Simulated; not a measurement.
# MnC4H12, r2SCAN: a self-consistent calculation at fixed positions

Program: an electronic-structure code (development build), plane waves with its own PAW datasets. The system is an isolated atom, molecule or cluster in a periodic box.

## Input

Lengths are in Å, energies in eV and positions fractional. Keys for the starting density, mixing and convergence are left out.

```yaml
crystal:
  lattice:
    - [12.602346, 0.0, 0.0]
    - [0.0, 12.602346, 0.0]
    - [0.0, 0.0, 12.602346]
  atoms:
    - { symbol: Mn, position: [0.5, 0.5, 0.5], spin: 4.5 }
    - { symbol: C, position: [0.65482299, 0.5, 0.5] }
    - { symbol: H, position: [0.683365295, 0.5, 0.581646641] }
    - { symbol: H, position: [0.683365295, 0.429291934, 0.459176679] }
    - { symbol: H, position: [0.683365295, 0.570708066, 0.459176679] }
    - { symbol: C, position: [0.5, 0.65482299, 0.5] }
    - { symbol: H, position: [0.5, 0.683365295, 0.581646641] }
    - { symbol: H, position: [0.570708066, 0.683365295, 0.459176679] }
    - { symbol: H, position: [0.429291934, 0.683365295, 0.459176679] }
    - { symbol: C, position: [0.34517701, 0.5, 0.5] }
    - { symbol: H, position: [0.316634705, 0.5, 0.581646641] }
    - { symbol: H, position: [0.316634705, 0.570708066, 0.459176679] }
    - { symbol: H, position: [0.316634705, 0.429291934, 0.459176679] }
    - { symbol: C, position: [0.5, 0.34517701, 0.5] }
    - { symbol: H, position: [0.5, 0.316634705, 0.581646641] }
    - { symbol: H, position: [0.429291934, 0.316634705, 0.459176679] }
    - { symbol: H, position: [0.570708066, 0.316634705, 0.459176679] }
kpoints:
  mp_grid: { grid: [1, 1, 1], shift: [0.0, 0.0, 0.0] }
magnetization:
  spin_polarized: true
scf:
  occupations: { method: fermi_dirac }
hamiltonian:
  pseudopotentials: { kind: paw }
  xc: r2scan
basis:
  ecutwfc: 500
```

## Result

- Free energy: -5099.9065 eV per cell, -299.9945 eV per atom (its zero depends on the PAW datasets)
- Energy extrapolated to zero smearing: -5099.8369 eV per cell
- Valence electrons: 43
- k-points at the start of the run: 1
- Spin: collinear
- Total spin moment of the cell: about 5.0 μB

Electrons near each atom are the smooth valence density's integral over a sphere (radii in Å: Mn 1.40, C 1.06, H 0.66). The spheres may overlap, only waves up to 11 Å⁻¹ are summed, and the values aren't ionic charges. The spin moments are the program's own, from other spheres that don't overlap.

| Atom | Electrons | Spin moment, μB |
|---|---|---|
| Mn 1 | 15.04 | 3.21 |
| C 2 | 4.47 | 0.03 |
| H 3 | 0.87 | 0.01 |
| H 4 | 0.88 | 0.01 |
| H 5 | 0.88 | 0.01 |
| C 6 | 4.47 | 0.03 |
| H 7 | 0.87 | 0.01 |
| H 8 | 0.88 | 0.01 |
| H 9 | 0.88 | 0.01 |
| C 10 | 4.47 | 0.03 |
| H 11 | 0.87 | 0.01 |
| H 12 | 0.88 | 0.01 |
| H 13 | 0.88 | 0.01 |
| C 14 | 4.47 | 0.03 |
| H 15 | 0.87 | 0.01 |
| H 16 | 0.88 | 0.01 |
| H 17 | 0.88 | 0.01 |

Long-wave Fourier components of the smooth valence density, as its integral over the cell times exp(-iG·r), in electrons:

| h k l | d, Å | Re | Im |
|---|---|---|---|
| 0 0 1 | 12.602 | -41.2 | -0.06 |
| 0 1 0 | 12.602 | -34.6 | 0.00 |
| 1 0 0 | 12.602 | -34.6 | 0.00 |
| 0 1 1 | 8.911 | 33.2 | -0.04 |
| 0 1 -1 | 8.911 | 33.2 | 0.04 |
| 1 0 1 | 8.911 | 33.2 | -0.04 |
| 1 0 -1 | 8.911 | 33.2 | 0.04 |
| 1 1 0 | 8.911 | 27.0 | 0.00 |
| 1 -1 0 | 8.911 | 27.0 | 0.00 |
| 1 1 1 | 7.276 | -26.1 | 0.05 |
| 1 1 -1 | 7.276 | -26.1 | -0.05 |
| 1 -1 1 | 7.276 | -26.1 | 0.05 |
| 1 -1 -1 | 7.276 | -26.1 | -0.05 |
| 0 0 2 | 6.301 | 36.2 | 0.41 |

This state isn't known to be the ground state.
